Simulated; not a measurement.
# Mn12Er, r2SCAN: a self-consistent calculation at fixed positions

Program: an electronic-structure code (development build), plane waves with its own PAW datasets. The cell matches entry 8104225 of the Crystallography Open Database, at 1.024 times its volume per atom.

## Input

Lengths are in Å, energies in eV and positions fractional. Keys for the starting density, mixing and convergence are left out.

```yaml
crystal:
  lattice:
    - [0.0, 0.0, 4.777994]
    - [4.304227, -4.304227, 2.388997]
    - [4.304227, 4.304227, -2.388997]
  atoms:
    - { symbol: Mn, position: [0.0, 0.36, 0.36] }
    - { symbol: Mn, position: [0.36, 0.64, 0.36] }
    - { symbol: Mn, position: [0.0, 0.64, 0.64] }
    - { symbol: Mn, position: [0.64, 0.36, 0.64] }
    - { symbol: Mn, position: [0.5, 0.0, 0.5] }
    - { symbol: Mn, position: [0.5, 0.5, 0.0] }
    - { symbol: Mn, position: [0.0, 0.0, 0.5] }
    - { symbol: Mn, position: [0.0, 0.5, 0.0] }
    - { symbol: Mn, position: [0.5, 0.78, 0.78] }
    - { symbol: Mn, position: [0.28, 0.22, 0.78] }
    - { symbol: Mn, position: [0.5, 0.22, 0.22] }
    - { symbol: Mn, position: [0.72, 0.78, 0.22] }
    - { symbol: Er, position: [0.0, 0.0, 0.0] }
kpoints:
  mp_grid: { grid: [4, 3, 3], shift: [0.5, 0.0, 0.0] }
magnetization:
  spin_polarized: false
scf:
  occupations: { method: fermi_dirac }
  lower_state_search: standard
hamiltonian:
  pseudopotentials: { kind: paw }
  xc: r2scan
basis:
  ecutwfc: 500
```

## Result

- Free energy: -58935.9911 eV per cell, -4533.5378 eV per atom (its zero depends on the PAW datasets)
- Energy extrapolated to zero smearing: -58935.4776 eV per cell
- Valence electrons: 202
- k-points at the start of the run: 12
- Spin: not polarised

Electrons near each atom are the smooth valence density's integral over a sphere (radii in Å: Mn 1.40, Er 1.40). The spheres may overlap, only waves up to 11 Å⁻¹ are summed, and the values aren't ionic charges.

| Atom | Electrons |
|---|---|
| Mn 1 | 14.60 |
| Mn 2 | 14.60 |
| Mn 3 | 14.60 |
| Mn 4 | 14.60 |
| Mn 5 | 14.96 |
| Mn 6 | 14.96 |
| Mn 7 | 14.96 |
| Mn 8 | 14.96 |
| Mn 9 | 14.76 |
| Mn 10 | 14.76 |
| Mn 11 | 14.76 |
| Mn 12 | 14.76 |
| Er 13 | 20.01 |

Long-wave Fourier components of the smooth valence density, as its integral over the cell times exp(-iG·r), in electrons:

| h k l | d, Å | Re | Im |
|---|---|---|---|
| 0 0 1 | 6.087 | -4.95 | 0.00 |
| 0 1 0 | 6.087 | -4.95 | 0.00 |
| 0 1 1 | 4.304 | -10.2 | 0.00 |
| 0 1 -1 | 4.304 | -10.2 | 0.00 |
| 1 0 0 | 4.178 | -2.93 | 0.00 |
| 1 0 -1 | 4.178 | -2.93 | 0.00 |
| 1 1 0 | 4.178 | -2.93 | 0.00 |
| 1 1 -1 | 4.178 | -2.93 | 0.00 |
| 0 0 2 | 3.043 | 9.74 | 0.00 |
| 0 2 0 | 3.043 | 9.74 | 0.00 |
| 1 0 1 | 2.998 | 12.8 | 0.00 |
| 1 0 -2 | 2.998 | 12.8 | 0.00 |
| 1 1 1 | 2.998 | 12.8 | 0.00 |
| 1 1 -2 | 2.998 | 12.8 | 0.00 |

This state isn't known to be the ground state.
